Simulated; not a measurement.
# K2PtS2, PBE0: a self-consistent calculation at fixed positions

Program: an electronic-structure code (development build), plane waves with its own PAW datasets. The cell matches entry 1534323 of the Crystallography Open Database, at 1.029 times its volume per atom.

## Input

Lengths are in Å, energies in eV and positions fractional. Keys for the starting density, mixing and convergence are left out.

```yaml
crystal:
  lattice:
    - [0.0, 0.0, 3.624781]
    - [4.73039, -3.574297, 1.81239]
    - [4.73039, 3.574297, -1.81239]
  atoms:
    - { symbol: K, position: [0.5, 0.692, 0.692] }
    - { symbol: K, position: [0.5, 0.308, 0.308] }
    - { symbol: Pt, position: [0.0, 0.0, 0.0] }
    - { symbol: S, position: [0.716, 0.784, 0.216] }
    - { symbol: S, position: [0.284, 0.216, 0.784] }
kpoints:
  mp_grid: { grid: [4, 2, 2], shift: [0, 0, 0] }
magnetization:
  spin_polarized: false
scf:
  occupations: { method: gaussian, width: 0.0287 }
hamiltonian:
  pseudopotentials: { kind: paw }
  xc: pbe0
basis:
  ecutwfc: 420
```

## Result

The hybrid ran on the mesh above. Its free energy and density were then corrected to a 6×3×3 mesh, by adding the change that a PBE run showed between the two meshes.

- Free energy: -17410.9724 eV per cell, -3482.1945 eV per atom (its zero depends on the PAW datasets)
- Valence electrons: 48
- k-points at the start of the run: 9
- Spin: not polarised

Electrons near each atom are the smooth valence density's integral over a sphere (radii in Å: K 1.40, Pt 1.40, S 1.32). The spheres may overlap, only waves up to 11 Å⁻¹ are summed, and the values aren't ionic charges.

| Atom | Electrons |
|---|---|
| K 1 | 7.85 |
| K 2 | 7.85 |
| Pt 3 | 17.14 |
| S 4 | 5.45 |
| S 5 | 5.45 |

Long-wave Fourier components of the smooth valence density, as its integral over the cell times exp(-iG·r), in electrons:

| h k l | d, Å | Re | Im |
|---|---|---|---|
| 0 0 1 | 5.704 | 12.3 | 0.00 |
| 0 1 0 | 5.704 | 12.3 | 0.00 |
| 0 1 1 | 4.730 | 13.1 | 0.00 |
| 0 1 -1 | 3.574 | 17.8 | 0.00 |
| 1 0 -1 | 3.385 | 9.50 | 0.00 |
| 1 1 0 | 3.385 | 9.50 | 0.00 |
| 1 0 0 | 3.233 | -0.31 | 0.00 |
| 1 1 -1 | 3.233 | -0.31 | 0.00 |
| 0 1 2 | 2.885 | 19.9 | 0.00 |
| 0 2 1 | 2.885 | 19.9 | 0.00 |
| 0 0 2 | 2.852 | -1.21 | 0.00 |
| 0 2 0 | 2.852 | -1.21 | 0.00 |
| 1 0 -2 | 2.669 | 15.6 | 0.00 |
| 1 1 1 | 2.669 | 15.6 | 0.00 |

This state isn't known to be the ground state.
